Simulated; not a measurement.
# Ca, a composed functional: a self-consistent calculation at fixed positions

Program: an electronic-structure code (development build), plane waves with its own PAW datasets. The cell matches entry 9012732 of the Crystallography Open Database, at 1.016 times its volume per atom.

## Input

Lengths are in Å, energies in eV and positions fractional. Keys for the starting density, mixing and convergence are left out.

```yaml
crystal:
  lattice:
    - [-2.25585554, 2.25585554, 2.25585554]
    - [2.25585554, -2.25585554, 2.25585554]
    - [2.25585554, 2.25585554, -2.25585554]
  atoms:
    - { symbol: Ca, position: [0.0, 0.0, 0.0] }
kpoints:
  mp_grid: { grid: [6, 6, 6], shift: [0.0, 0.0, 0.0] }
magnetization:
  spin_polarized: false
scf:
  occupations: { method: fermi_dirac }
  lower_state_search: "off"
hamiltonian:
  pseudopotentials: { kind: paw }
  xc: { exchange: { pbe: 0.58, b88: 0.42 }, correlation: pbe }
basis:
  ecutwfc: 420
```

## Result

- Free energy: -1818.8511 eV per cell, -1818.8511 eV per atom (its zero depends on the PAW datasets)
- Energy extrapolated to zero smearing: -1818.8258 eV per cell
- Valence electrons: 10
- k-points at the start of the run: 16
- Spin: not polarised

Electrons near each atom are the smooth valence density's integral over a sphere (radii in Å: Ca 1.40). The spheres may overlap, only waves up to 11 Å⁻¹ are summed, and the values aren't ionic charges.

| Atom | Electrons |
|---|---|
| Ca 1 | 8.30 |

Long-wave Fourier components of the smooth valence density, as its integral over the cell times exp(-iG·r), in electrons:

| h k l | d, Å | Re | Im |
|---|---|---|---|
| 0 0 1 | 3.190 | 5.79 | 0.00 |
| 0 1 0 | 3.190 | 5.79 | 0.00 |
| 0 1 -1 | 3.190 | 5.79 | 0.00 |
| 1 0 0 | 3.190 | 5.79 | 0.00 |
| 1 0 -1 | 3.190 | 5.79 | 0.00 |
| 1 -1 0 | 3.190 | 5.79 | 0.00 |
| 1 1 -1 | 2.256 | 4.28 | 0.00 |
| 1 -1 1 | 2.256 | 4.28 | 0.00 |
| 1 -1 -1 | 2.256 | 4.28 | 0.00 |
| 0 1 1 | 1.842 | 3.17 | 0.00 |
| 0 1 -2 | 1.842 | 3.17 | 0.00 |
| 0 2 -1 | 1.842 | 3.17 | 0.00 |
| 1 0 1 | 1.842 | 3.17 | 0.00 |
| 1 0 -2 | 1.842 | 3.17 | 0.00 |

This state isn't known to be the ground state.
